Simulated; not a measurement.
# MgZnAg2, a composed functional: a self-consistent calculation at fixed positions

Program: an electronic-structure code (development build), plane waves with its own PAW datasets. The cell is strained, with displaced atoms. It was generated, and needn't be a real material.

## Input

Lengths are in Å, energies in eV and positions fractional. Keys for the starting density, mixing and convergence are left out.

```yaml
crystal:
  lattice:
    - [0.061199, 3.231237, 3.23419]
    - [3.175573, 0.087654, 3.207734]
    - [3.156942, 3.18615, 0.106285]
  atoms:
    - { symbol: Mg, position: [0.03398, 0.973385, 0.981962] }
    - { symbol: Zn, position: [0.483525, 0.50109, 0.507352] }
    - { symbol: Ag, position: [0.269141, 0.257222, 0.218534] }
    - { symbol: Ag, position: [0.73725, 0.738183, 0.769896] }
kpoints:
  mp_grid: { grid: [3, 3, 3], shift: [0, 0, 0] }
magnetization:
  spin_polarized: false
scf:
  occupations: { method: fermi_dirac }
hamiltonian:
  pseudopotentials: { kind: paw }
  xc:
    exchange: pbe
    correlation: pbe
    exx: { coeff: 0.17, omega: 0.195 }
basis:
  ecutwfc: 420
```

## Result

The hybrid ran on the mesh above. Its free energy and density were then corrected to a 5×5×5 mesh, by adding the change that a PBE run showed between the two meshes.

- Free energy: -20428.8552 eV per cell, -5107.2138 eV per atom (its zero depends on the PAW datasets)
- Valence electrons: 60
- k-points at the start of the run: 14
- Spin: not polarised

Electrons near each atom are the smooth valence density's integral over a sphere (radii in Å: Mg 1.40, Zn 1.40, Ag 1.40). The spheres may overlap, only waves up to 11 Å⁻¹ are summed, and the values aren't ionic charges.

| Atom | Electrons |
|---|---|
| Mg 1 | 9.22 |
| Zn 2 | 11.37 |
| Ag 3 | 18.25 |
| Ag 4 | 18.24 |

Long-wave Fourier components of the smooth valence density, as its integral over the cell times exp(-iG·r), in electrons:

| h k l | d, Å | Re | Im |
|---|---|---|---|
| 1 1 1 | 3.742 | -1.67 | 0.05 |
| 1 0 0 | 3.646 | -4.58 | -2.55 |
| 0 1 0 | 3.607 | -3.40 | 1.32 |
| 0 0 1 | 3.579 | 2.94 | 1.46 |
| 1 1 0 | 3.165 | -9.98 | 0.65 |
| 1 0 1 | 3.163 | -10.3 | -0.67 |
| 0 1 1 | 3.135 | -10.3 | 0.24 |
| 2 1 1 | 2.285 | 32.7 | 0.39 |
| 1 2 1 | 2.256 | 32.3 | 2.60 |
| 1 1 2 | 2.241 | 31.9 | 2.40 |
| 1 -1 0 | 2.212 | 31.4 | -2.14 |
| 1 0 -1 | 2.200 | 30.7 | -1.95 |
| 0 1 -1 | 2.192 | 31.1 | 0.20 |
| 2 2 1 | 1.945 | -3.09 | -0.87 |

This state isn't known to be the ground state.
